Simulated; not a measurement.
# Au2Rb2I6, PBE with spin-orbit coupling: a self-consistent calculation at fixed positions

Program: an electronic-structure code (development build), plane waves with its own PAW datasets. The cell matches entry 2206809 of the Crystallography Open Database, at 1.000 times its volume per atom.

## Input

Lengths are in Å, energies in eV and positions fractional. Keys for the starting density, mixing and convergence are left out.

```yaml
crystal:
  lattice:
    - [3.371412, 3.965685, 5.901441]
    - [3.371412, -3.965685, 5.901441]
    - [8.724307, 0.0, 0.0]
  atoms:
    - { symbol: Au, position: [0.0, 0.0, 0.0] }
    - { symbol: Au, position: [0.5, 0.5, 0.5] }
    - { symbol: Rb, position: [0.7328, 0.7328, 0.7643] }
    - { symbol: Rb, position: [0.2672, 0.2672, 0.2357] }
    - { symbol: I, position: [0.27012, 0.80132, 0.18228] }
    - { symbol: I, position: [0.19868, 0.72988, 0.81772] }
    - { symbol: I, position: [0.72988, 0.19868, 0.81772] }
    - { symbol: I, position: [0.80132, 0.27012, 0.18228] }
    - { symbol: I, position: [0.71716, 0.71716, 0.35074] }
    - { symbol: I, position: [0.28284, 0.28284, 0.64926] }
kpoints:
  mp_grid: { grid: [3, 3, 3], shift: [0.0, 0.0, 0.0] }
magnetization:
  noncollinear: true
  spin_orbit: true
scf:
  occupations: { method: fermi_dirac }
hamiltonian:
  pseudopotentials: { kind: paw_fr }
  xc: pbe
basis:
  ecutwfc: 420
```

## Result

- Free energy: -78011.7544 eV per cell, -7801.1754 eV per atom (its zero depends on the PAW datasets)
- Energy extrapolated to zero smearing: -78011.7493 eV per cell
- Valence electrons: 158
- k-points at the start of the run: 10
- Spin: spinor wavefunctions, with every site's spin moment under 0.01 μB

Electrons near each atom are the smooth valence density's integral over a sphere (radii in Å: Au 1.40, Rb 1.40, I 1.40). The spheres may overlap, only waves up to 11 Å⁻¹ are summed, and the values aren't ionic charges.

| Atom | Electrons |
|---|---|
| Au 1 | 17.89 |
| Au 2 | 17.83 |
| Rb 3 | 7.43 |
| Rb 4 | 7.43 |
| I 5 | 15.10 |
| I 6 | 15.10 |
| I 7 | 15.10 |
| I 8 | 15.10 |
| I 9 | 15.14 |
| I 10 | 15.14 |

Long-wave Fourier components of the smooth valence density, as the integral over the cell of the density times exp(-iG·r), in electrons:

| h k l | d, Å | Re | Im |
|---|---|---|---|
| 0 0 1 | 7.575 | 8.57 | 0.00 |
| 0 1 0 | 6.583 | -2.08 | 0.00 |
| 1 0 0 | 6.583 | -2.08 | 0.00 |
| 1 1 1 | 6.462 | 6.93 | 0.00 |
| 1 1 0 | 5.901 | 45.2 | 0.00 |
| 0 1 1 | 5.832 | 46.7 | 0.00 |
| 1 0 1 | 5.832 | 46.7 | 0.00 |
| 0 1 -1 | 4.402 | 27.1 | 0.00 |
| 1 0 -1 | 4.402 | 27.1 | 0.00 |
| 1 1 2 | 4.302 | 10.6 | 0.00 |
| 1 -1 0 | 3.966 | 15.5 | 0.00 |
| 1 2 1 | 3.933 | 12.8 | 0.00 |
| 2 1 1 | 3.933 | 12.8 | 0.00 |
| 1 1 -1 | 3.825 | 54.6 | 0.00 |

This state isn't known to be the ground state.
